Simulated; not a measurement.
# Ca2Ni2N4, PBE: a self-consistent calculation at fixed positions

Program: an electronic-structure code (development build), plane waves with its own PAW datasets. The cell is a known structure type with other elements put in, at an estimated volume. It was generated, and needn't be a real material.

## Input

Lengths are in Å, energies in eV and positions fractional. Keys for the starting density, mixing and convergence are left out.

```yaml
crystal:
  lattice:
    - [3.813634, 0.0, 0.0]
    - [0.0, 3.50032801, 0.0]
    - [0.0, 0.0, 7.30669675]
  atoms:
    - { symbol: Ca, position: [0.25, 0.75, 0.849] }
    - { symbol: Ca, position: [0.75, 0.25, 0.151] }
    - { symbol: Ni, position: [0.25, 0.75, 0.414] }
    - { symbol: Ni, position: [0.75, 0.25, 0.586] }
    - { symbol: "N", position: [0.25, 0.25, 0.5255] }
    - { symbol: "N", position: [0.75, 0.75, 0.4745] }
    - { symbol: "N", position: [0.25, 0.75, 0.1632] }
    - { symbol: "N", position: [0.75, 0.25, 0.8368] }
kpoints:
  mp_grid: { grid: [5, 5, 3], shift: [0.0, 0.5, 0.5] }
magnetization:
  spin_polarized: false
scf:
  occupations: { method: fermi_dirac, width: 0.0869 }
  lower_state_search: "off"
hamiltonian:
  pseudopotentials: { kind: paw }
  xc: pbe
basis:
  ecutwfc: 420
```

## Result

- Free energy: -16849.5296 eV per cell, -2106.1912 eV per atom (its zero depends on the PAW datasets)
- Energy extrapolated to zero smearing: -16849.4520 eV per cell
- Valence electrons: 76
- k-points at the start of the run: 18
- Spin: not polarised

Electrons near each atom are the smooth valence density's integral over a sphere (radii in Å: Ca 1.40, Ni 1.38, N 1.02). The spheres may overlap, only waves up to 11 Å⁻¹ are summed, and the values aren't ionic charges.

| Atom | Electrons |
|---|---|
| Ca 1 | 8.61 |
| Ca 2 | 8.61 |
| Ni 3 | 18.65 |
| Ni 4 | 18.65 |
| N 5 | 4.82 |
| N 6 | 4.82 |
| N 7 | 4.76 |
| N 8 | 4.76 |

Long-wave Fourier components of the smooth valence density, as its integral over the cell times exp(-iG·r), in electrons:

| h k l | d, Å | Re | Im |
|---|---|---|---|
| 0 0 1 | 7.307 | -23.1 | 0.00 |
| 0 0 2 | 3.653 | 13.2 | 0.00 |
| 1 0 1 | 3.381 | -9.86 | 0.00 |
| 1 0 -1 | 3.381 | 9.86 | 0.00 |
| 0 1 1 | 3.157 | 11.9 | 0.00 |
| 0 1 -1 | 3.157 | -11.9 | 0.00 |
| 1 0 2 | 2.638 | 24.5 | 0.00 |
| 1 0 -2 | 2.638 | -24.5 | 0.00 |
| 1 1 0 | 2.579 | 34.8 | 0.00 |
| 1 -1 0 | 2.579 | -34.8 | 0.00 |
| 0 1 2 | 2.527 | -27.5 | 0.00 |
| 0 1 -2 | 2.527 | 27.5 | 0.00 |
| 0 0 3 | 2.436 | -18.1 | 0.00 |
| 1 1 1 | 2.432 | -6.95 | 0.00 |

This state isn't known to be the ground state.
